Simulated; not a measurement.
# S8RbMo5, a composed functional: a self-consistent calculation at fixed positions

Program: an electronic-structure code (development build), plane waves with its own PAW datasets. The cell is a known structure type with other elements put in, at an estimated volume. It was generated, and needn't be a real material.

## Input

Lengths are in Å, energies in eV and positions fractional. Keys for the starting density, mixing and convergence are left out.

```yaml
crystal:
  lattice:
    - [0.0, 3.541332, 0.0]
    - [9.14826961, -1.7706655, 0.0]
    - [2.25884066, 0.0, -8.58578017]
  atoms:
    - { symbol: S, position: [0.2391, 0.4782, 0.8451] }
    - { symbol: S, position: [0.7609, 0.5218, 0.1549] }
    - { symbol: Rb, position: [0.5, 0.0, 0.5] }
    - { symbol: S, position: [0.1695, 0.339, 0.5131] }
    - { symbol: S, position: [0.8305, 0.661, 0.4869] }
    - { symbol: S, position: [0.0869, 0.1738, 0.1724] }
    - { symbol: S, position: [0.9131, 0.8262, 0.8276] }
    - { symbol: S, position: [0.5752, 0.1504, 0.8438] }
    - { symbol: S, position: [0.4248, 0.8496, 0.1562] }
    - { symbol: Mo, position: [0.2949, 0.5898, 0.3354] }
    - { symbol: Mo, position: [0.7051, 0.4102, 0.6646] }
    - { symbol: Mo, position: [0.3422, 0.6844, 0.9823] }
    - { symbol: Mo, position: [0.6578, 0.3156, 0.0177] }
    - { symbol: Mo, position: [0.0, 0.0, 0.0] }
kpoints:
  mp_grid: { grid: [5, 2, 2], shift: [0.5, 0.0, 0.0] }
magnetization:
  spin_polarized: false
scf:
  occupations: { method: fermi_dirac }
  lower_state_search: "off"
hamiltonian:
  pseudopotentials: { kind: paw }
  xc:
    exchange: { pbe: { weight: 1.0, kappa: 1.15, mu: 0.2082 } }
    correlation: lyp
basis:
  ecutwfc: 420
```

## Result

- Free energy: -35244.8220 eV per cell, -2517.4873 eV per atom (its zero depends on the PAW datasets)
- Energy extrapolated to zero smearing: -35244.6124 eV per cell
- Valence electrons: 127
- k-points at the start of the run: 12
- Spin: not polarised

Electrons near each atom are the smooth valence density's integral over a sphere (radii in Å: S 1.32, Rb 1.40, Mo 1.40). The spheres may overlap, only waves up to 11 Å⁻¹ are summed, and the values aren't ionic charges.

| Atom | Electrons |
|---|---|
| S 1 | 5.56 |
| S 2 | 5.56 |
| Rb 3 | 7.45 |
| S 4 | 5.53 |
| S 5 | 5.53 |
| S 6 | 5.53 |
| S 7 | 5.53 |
| S 8 | 5.61 |
| S 9 | 5.61 |
| Mo 10 | 12.69 |
| Mo 11 | 12.69 |
| Mo 12 | 12.72 |
| Mo 13 | 12.72 |
| Mo 14 | 12.72 |

Long-wave Fourier components of the smooth valence density, as its integral over the cell times exp(-iG·r), in electrons:

| h k l | d, Å | Re | Im |
|---|---|---|---|
| 0 1 0 | 8.847 | -16.4 | 0.00 |
| 0 0 1 | 8.586 | 23.7 | 0.00 |
| 0 1 1 | 7.135 | 20.6 | 0.00 |
| 0 1 -1 | 5.501 | 1.52 | 0.00 |
| 0 2 0 | 4.424 | 7.90 | 0.00 |
| 0 2 1 | 4.416 | -25.9 | 0.00 |
| 0 1 2 | 4.318 | -2.64 | 0.00 |
| 0 0 2 | 4.293 | 23.4 | 0.00 |
| 0 2 -1 | 3.579 | 5.63 | 0.00 |
| 0 2 2 | 3.568 | 13.9 | 0.00 |
| 0 1 -2 | 3.526 | 21.7 | 0.00 |
| 1 -1 0 | 3.473 | -7.18 | 0.00 |
| 1 0 0 | 3.473 | -7.18 | 0.00 |
| 1 -1 -1 | 3.276 | -9.00 | 0.00 |

This state isn't known to be the ground state.
